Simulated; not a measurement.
# O8Cl2Bi4Dy2Br, r2SCAN: a self-consistent calculation at fixed positions

Program: an electronic-structure code (development build), plane waves with its own PAW datasets. The cell is a crystal's, with a point defect. It was generated, and needn't be a real material.

## Input

Lengths are in Å, energies in eV and positions fractional. Keys for the starting density, mixing and convergence are left out.

```yaml
crystal:
  lattice:
    - [7.728478, 0.267541, -0.068981]
    - [0.133771, 3.896527, 0.00621]
    - [-0.079557, 0.014324, 9.192273]
  atoms:
    - { symbol: O, position: [0.279552, 0.017622, 0.860226] }
    - { symbol: O, position: [0.788967, 0.960487, 0.867414] }
    - { symbol: O, position: [0.999267, 0.44916, 0.829742] }
    - { symbol: O, position: [0.482721, 0.587166, 0.850428] }
    - { symbol: O, position: [0.245468, 0.019825, 0.167812] }
    - { symbol: O, position: [0.742164, 0.952367, 0.146076] }
    - { symbol: O, position: [0.020657, 0.423447, 0.160521] }
    - { symbol: O, position: [0.496518, 0.506613, 0.152723] }
    - { symbol: Cl, position: [0.00482, 0.987923, 0.495426] }
    - { symbol: Cl, position: [0.541281, 0.029361, 0.525264] }
    - { symbol: Bi, position: [0.23576, 0.512846, 0.718888] }
    - { symbol: Bi, position: [0.759936, 0.552879, 0.695096] }
    - { symbol: Bi, position: [0.259352, 0.529359, 0.247357] }
    - { symbol: Bi, position: [0.728596, 0.471407, 0.28366] }
    - { symbol: Dy, position: [0.97606, 0.032881, 0.005393] }
    - { symbol: Dy, position: [0.50707, 0.03445, 0.019057] }
    - { symbol: Br, position: [0.245561, 0.955786, 0.469929] }
kpoints:
  mp_grid: { grid: [3, 5, 2], shift: [0.5, 0.0, 0.0] }
magnetization:
  spin_polarized: false
scf:
  occupations: { method: fermi_dirac, width: 0.0975 }
  lower_state_search: standard
hamiltonian:
  pseudopotentials: { kind: paw }
  xc: r2scan
basis:
  ecutwfc: 500
```

## Result

- Free energy: -80379.1705 eV per cell, -4728.1865 eV per atom (its zero depends on the PAW datasets)
- Valence electrons: 169
- Spin: not polarised

Electrons near each atom are the smooth valence density's integral over a sphere (radii in Å: O 0.95, Cl 1.28, Bi 1.40, Dy 1.40, Br 1.40). The spheres may overlap, only waves up to 11 Å⁻¹ are summed, and the values aren't ionic charges.

| Atom | Electrons |
|---|---|
| O 1 | 5.63 |
| O 2 | 5.75 |
| O 3 | 5.72 |
| O 4 | 5.59 |
| O 5 | 5.83 |
| O 6 | 5.73 |
| O 7 | 5.75 |
| O 8 | 5.85 |
| Cl 9 | 6.66 |
| Cl 10 | 6.31 |
| Bi 11 | 12.77 |
| Bi 12 | 12.62 |
| Bi 13 | 13.29 |
| Bi 14 | 12.67 |
| Dy 15 | 18.19 |
| Dy 16 | 17.98 |
| Br 17 | 7.00 |

Long-wave Fourier components of the smooth valence density, as its integral over the cell times exp(-iG·r), in electrons:

| h k l | d, Å | Re | Im |
|---|---|---|---|
| 0 0 1 | 9.191 | 35.3 | -4.64 |
| 1 0 0 | 7.714 | -0.21 | -2.78 |
| 1 0 -1 | 5.961 | 0.32 | -2.09 |
| 1 0 1 | 5.858 | -2.73 | 7.84 |
| 0 0 2 | 4.596 | -8.12 | -10.7 |
| 1 0 -2 | 3.979 | -1.26 | 1.81 |
| 1 0 2 | 3.918 | 0.18 | 7.91 |
| 0 1 0 | 3.889 | 4.72 | -1.17 |
| 2 0 0 | 3.857 | -4.52 | 1.88 |
| 0 1 1 | 3.587 | 18.2 | -8.43 |
| 2 0 -1 | 3.579 | 35.2 | 7.34 |
| 0 1 -1 | 3.577 | 30.1 | -4.52 |
| 1 1 0 | 3.573 | -0.33 | -3.28 |
| 2 0 1 | 3.534 | 23.1 | 9.24 |

This state isn't known to be the ground state.
